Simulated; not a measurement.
# Y2As4Ag2, a composed functional: a self-consistent calculation at fixed positions

Program: an electronic-structure code (development build), plane waves with its own PAW datasets. The cell is a known structure type with other elements put in, at an estimated volume, with no exact symmetry. It was generated, and needn't be a real material.

## Input

Lengths are in Å, energies in eV and positions fractional. Keys for the starting density, mixing and convergence are left out.

```yaml
crystal:
  lattice:
    - [3.9294587, 0.00359723, -0.0013396]
    - [0.00359723, 3.93072337, -0.00344639]
    - [-0.00340343, -0.00875982, 10.0024484]
  atoms:
    - { symbol: "Y", position: [0.242652, 0.301224, 0.244729] }
    - { symbol: "Y", position: [0.802644, 0.682582, 0.776608] }
    - { symbol: As, position: [0.846926, 0.249861, 0.994218] }
    - { symbol: As, position: [0.254664, 0.736996, 0.013333] }
    - { symbol: As, position: [0.801962, 0.763885, 0.339485] }
    - { symbol: As, position: [0.200233, 0.26115, 0.65713] }
    - { symbol: Ag, position: [0.696095, 0.256277, 0.505174] }
    - { symbol: Ag, position: [0.210165, 0.734485, 0.520728] }
kpoints:
  mp_grid: { grid: [5, 5, 2], shift: [0.5, 0.5, 0.5] }
magnetization:
  spin_polarized: false
scf:
  occupations: { method: gaussian, width: 0.0264 }
  lower_state_search: "off"
hamiltonian:
  pseudopotentials: { kind: paw }
  xc:
    exchange: { pbe: { weight: 1.0, kappa: 0.636, mu: 0.1193 } }
    correlation: pbe
basis:
  ecutwfc: 420
```

## Result

- Free energy: -41804.1777 eV per cell, -5225.5222 eV per atom (its zero depends on the PAW datasets)
- Energy extrapolated to zero smearing: -41804.1771 eV per cell
- Valence electrons: 120
- k-points at the start of the run: 25
- Spin: not polarised

Electrons near each atom are the smooth valence density's integral over a sphere (radii in Å: Y 1.40, As 1.40, Ag 1.40). The spheres may overlap, only waves up to 11 Å⁻¹ are summed, and the values aren't ionic charges.

| Atom | Electrons |
|---|---|
| Y 1 | 8.95 |
| Y 2 | 9.02 |
| As 3 | 14.11 |
| As 4 | 14.08 |
| As 5 | 14.37 |
| As 6 | 14.64 |
| Ag 7 | 18.47 |
| Ag 8 | 18.58 |

Long-wave Fourier components of the smooth valence density, as its integral over the cell times exp(-iG·r), in electrons:

| h k l | d, Å | Re | Im |
|---|---|---|---|
| 0 0 1 | 10.002 | -21.2 | 1.97 |
| 0 0 2 | 5.001 | 30.8 | -4.51 |
| 0 1 0 | 3.931 | -7.81 | -0.36 |
| 1 0 0 | 3.929 | 15.0 | -2.87 |
| 0 1 -1 | 3.661 | -6.72 | 3.30 |
| 1 0 -1 | 3.658 | -1.95 | -2.90 |
| 1 0 1 | 3.656 | 9.66 | 1.47 |
| 0 1 1 | 3.656 | 7.60 | -1.14 |
| 0 0 3 | 3.334 | 12.8 | 6.38 |
| 0 1 -2 | 3.093 | 16.9 | -1.89 |
| 1 0 -2 | 3.091 | 24.2 | -1.94 |
| 1 0 2 | 3.089 | -24.8 | -0.90 |
| 0 1 2 | 3.088 | -14.5 | 0.81 |
| 1 1 0 | 2.781 | 12.5 | 5.01 |

This state isn't known to be the ground state.
